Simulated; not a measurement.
# Mg4Ge4Ba2, PBE: a self-consistent calculation at fixed positions

Program: an electronic-structure code (development build), plane waves with its own PAW datasets. The cell is strained, with displaced atoms. It was generated, and needn't be a real material.

## Input

Lengths are in Å, energies in eV and positions fractional. Keys for the starting density, mixing and convergence are left out.

```yaml
crystal:
  lattice:
    - [-2.266377, 7.027913, 5.5434]
    - [4.62025, 0.001458, 0.034261]
    - [2.269293, 2.36915, -5.574982]
  atoms:
    - { symbol: Mg, position: [0.363652, 0.303501, 0.817288] }
    - { symbol: Mg, position: [0.895246, 0.314465, 0.384085] }
    - { symbol: Mg, position: [0.136077, 0.751551, 0.623675] }
    - { symbol: Mg, position: [0.6317, 0.759153, 0.069477] }
    - { symbol: Ge, position: [0.226883, 0.445085, 0.427692] }
    - { symbol: Ge, position: [0.67654, 0.42069, 0.906368] }
    - { symbol: Ge, position: [0.300801, 0.614045, 0.072192] }
    - { symbol: Ge, position: [0.815256, 0.590649, 0.616568] }
    - { symbol: Ba, position: [0.994291, 0.025239, 0.989309] }
    - { symbol: Ba, position: [0.521186, 0.939879, 0.601249] }
kpoints:
  mp_grid: { grid: [2, 4, 3], shift: [0.0, 0.0, 0.5] }
magnetization:
  spin_polarized: false
scf:
  occupations: { method: fermi_dirac }
  lower_state_search: "off"
hamiltonian:
  pseudopotentials: { kind: paw }
  xc: pbe
basis:
  ecutwfc: 420
```

## Result

- Free energy: -36775.6399 eV per cell, -3677.5640 eV per atom (its zero depends on the PAW datasets)
- Energy extrapolated to zero smearing: -36775.5834 eV per cell
- Valence electrons: 116
- k-points at the start of the run: 14
- Spin: not polarised

Electrons near each atom are the smooth valence density's integral over a sphere (radii in Å: Mg 1.40, Ge 1.40, Ba 1.40). The spheres may overlap, only waves up to 11 Å⁻¹ are summed, and the values aren't ionic charges.

| Atom | Electrons |
|---|---|
| Mg 1 | 9.17 |
| Mg 2 | 8.91 |
| Mg 3 | 9.02 |
| Mg 4 | 9.11 |
| Ge 5 | 13.08 |
| Ge 6 | 13.22 |
| Ge 7 | 12.92 |
| Ge 8 | 12.99 |
| Ba 9 | 7.41 |
| Ba 10 | 7.52 |

Long-wave Fourier components of the smooth valence density, as the integral over the cell of the density times exp(-iG·r), in electrons:

| h k l | d, Å | Re | Im |
|---|---|---|---|
| 1 0 0 | 8.640 | -1.73 | -1.77 |
| 0 0 1 | 5.855 | 1.24 | 13.9 |
| 1 0 -1 | 5.584 | -9.90 | 10.3 |
| 1 0 1 | 4.341 | -25.4 | -0.67 |
| 2 0 0 | 4.320 | -25.0 | 1.46 |
| 0 1 0 | 4.292 | -33.9 | 6.67 |
| 1 -1 -1 | 4.247 | -13.8 | -2.24 |
| 1 -1 0 | 4.087 | -0.12 | 4.06 |
| 0 1 1 | 4.070 | 2.76 | 1.90 |
| 2 0 -1 | 4.024 | -0.89 | -7.63 |
| 1 1 0 | 3.639 | 2.16 | 0.47 |
| 2 -1 -1 | 3.596 | 0.35 | 6.88 |
| 1 1 1 | 3.295 | 18.4 | -6.49 |
| 2 -1 0 | 3.293 | 18.0 | -2.91 |

This state isn't known to be the ground state.
